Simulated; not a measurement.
# Sb2Ho2Pt2, PBE: a self-consistent calculation at fixed positions

Program: an electronic-structure code (development build), plane waves with its own PAW datasets. The cell is a known structure type with other elements put in, then strained and with its atoms displaced. It was generated, and needn't be a real material.

## Input

Lengths are in Å, energies in eV and positions fractional. Keys for the starting density, mixing and convergence are left out.

```yaml
crystal:
  lattice:
    - [2.157784, 3.763964, -0.180289]
    - [-2.497783, 3.960263, -0.124821]
    - [-0.096623, -0.306855, 8.278844]
  atoms:
    - { symbol: Sb, position: [0.317989, 0.315753, 0.213017] }
    - { symbol: Sb, position: [0.629616, 0.673723, 0.754195] }
    - { symbol: Ho, position: [0.954851, 0.03082, 0.988337] }
    - { symbol: Ho, position: [0.972046, 0.044604, 0.477683] }
    - { symbol: Pt, position: [0.375034, 0.300475, 0.759661] }
    - { symbol: Pt, position: [0.689161, 0.699798, 0.292605] }
kpoints:
  mp_grid: { grid: [5, 4, 2], shift: [0.5, 0.0, 0.5] }
magnetization:
  spin_polarized: false
scf:
  occupations: { method: fermi_dirac }
  lower_state_search: "off"
hamiltonian:
  pseudopotentials: { kind: paw }
  xc: pbe
basis:
  ecutwfc: 420
```

## Result

- Free energy: -60654.1380 eV per cell, -10109.0230 eV per atom (its zero depends on the PAW datasets)
- Energy extrapolated to zero smearing: -60653.4217 eV per cell
- Valence electrons: 108
- k-points at the start of the run: 20
- Spin: not polarised

Electrons near each atom are the smooth valence density's integral over a sphere (radii in Å: Sb 1.40, Ho 1.40, Pt 1.40). The spheres may overlap, only waves up to 11 Å⁻¹ are summed, and the values aren't ionic charges.

| Atom | Electrons |
|---|---|
| Sb 1 | 13.28 |
| Sb 2 | 13.32 |
| Ho 3 | 18.94 |
| Ho 4 | 18.89 |
| Pt 5 | 17.09 |
| Pt 6 | 17.04 |

Long-wave Fourier components of the smooth valence density, as its integral over the cell times exp(-iG·r), in electrons:

| h k l | d, Å | Re | Im |
|---|---|---|---|
| 0 0 1 | 8.258 | 0.26 | -0.38 |
| 0 1 0 | 4.136 | 13.4 | -7.94 |
| 0 0 2 | 4.129 | -14.6 | 11.2 |
| 1 1 0 | 3.843 | 4.51 | 0.98 |
| 1 0 0 | 3.828 | 4.51 | 8.12 |
| 0 1 -1 | 3.723 | -5.05 | -2.86 |
| 0 1 1 | 3.674 | 5.30 | -6.52 |
| 1 1 -1 | 3.593 | 3.06 | 1.32 |
| 1 0 -1 | 3.559 | -4.50 | 4.28 |
| 1 0 1 | 3.393 | 2.91 | -11.8 |
| 1 1 1 | 3.385 | -1.60 | 12.6 |
| 0 1 -2 | 2.946 | 45.2 | -10.2 |
| 1 1 -2 | 2.929 | 39.8 | -4.68 |
| 1 0 -2 | 2.899 | 54.1 | 1.68 |

This state isn't known to be the ground state.
